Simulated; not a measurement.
# O6Ti2La2, r2SCAN: a self-consistent calculation at fixed positions

Program: an electronic-structure code (development build), plane waves with its own PAW datasets. The cell matches entry 4124868 of the Crystallography Open Database, at 0.991 times its volume per atom.

## Input

Lengths are in Å, energies in eV and positions fractional. Keys for the starting density, mixing and convergence are left out.

```yaml
crystal:
  lattice:
    - [3.90782197, 0.0, 0.0]
    - [0.0, 3.90782197, 0.0]
    - [0.0, 0.0, 7.81564395]
  atoms:
    - { symbol: O, position: [0.5, 0.5, 0.0] }
    - { symbol: O, position: [0.5, 0.5, 0.5] }
    - { symbol: O, position: [0.0, 0.5, 0.25] }
    - { symbol: O, position: [0.0, 0.5, 0.75] }
    - { symbol: O, position: [0.5, 0.0, 0.25] }
    - { symbol: O, position: [0.5, 0.0, 0.75] }
    - { symbol: Ti, position: [0.5, 0.5, 0.25], spin: 1.0 }
    - { symbol: Ti, position: [0.5, 0.5, 0.75], spin: 1.0 }
    - { symbol: La, position: [0.0, 0.0, 0.0] }
    - { symbol: La, position: [0.0, 0.0, 0.5] }
kpoints:
  mp_grid: { grid: [5, 5, 3], shift: [0.0, 0.0, 0.5] }
magnetization:
  spin_polarized: true
scf:
  occupations: { method: fermi_dirac }
hamiltonian:
  pseudopotentials: { kind: paw }
  xc: r2scan
basis:
  ecutwfc: 500
```

## Result

- Free energy: -20968.8023 eV per cell, -2096.8802 eV per atom (its zero depends on the PAW datasets)
- Energy extrapolated to zero smearing: -20968.7311 eV per cell
- Valence electrons: 82
- k-points at the start of the run: 12
- Spin: collinear
- Total spin moment of the cell: about 0.9 μB

Electrons near each atom are the smooth valence density's integral over a sphere (radii in Å: O 0.95, Ti 1.40, La 1.40). The spheres may overlap, only waves up to 11 Å⁻¹ are summed, and the values aren't ionic charges. The spin moments are the program's own, from other spheres that don't overlap.

| Atom | Electrons | Spin moment, μB |
|---|---|---|
| O 1 | 5.79 | -0.01 |
| O 2 | 5.79 | -0.01 |
| O 3 | 5.80 | 0.00 |
| O 4 | 5.80 | 0.00 |
| O 5 | 5.80 | 0.00 |
| O 6 | 5.80 | 0.00 |
| Ti 7 | 12.22 | 0.24 |
| Ti 8 | 12.22 | 0.24 |
| La 9 | 8.12 | 0.05 |
| La 10 | 8.12 | 0.05 |

Long-wave Fourier components of the smooth valence density, as its integral over the cell times exp(-iG·r), in electrons:

| h k l | d, Å | Re | Im |
|---|---|---|---|
| 0 0 2 | 3.908 | -16.1 | 0.00 |
| 0 1 0 | 3.908 | -16.1 | 0.00 |
| 1 0 0 | 3.908 | -16.1 | 0.00 |
| 0 1 2 | 2.763 | 11.9 | 0.00 |
| 0 1 -2 | 2.763 | 11.9 | 0.00 |
| 1 0 2 | 2.763 | 11.9 | 0.00 |
| 1 0 -2 | 2.763 | 11.9 | 0.00 |
| 1 1 0 | 2.763 | 11.9 | 0.00 |
| 1 -1 0 | 2.763 | 11.9 | 0.00 |
| 1 1 2 | 2.256 | 14.6 | 0.00 |
| 1 1 -2 | 2.256 | 14.6 | 0.00 |
| 1 -1 2 | 2.256 | 14.6 | 0.00 |
| 1 -1 -2 | 2.256 | 14.6 | 0.00 |
| 0 0 4 | 1.954 | 29.6 | 0.00 |

This state isn't known to be the ground state.
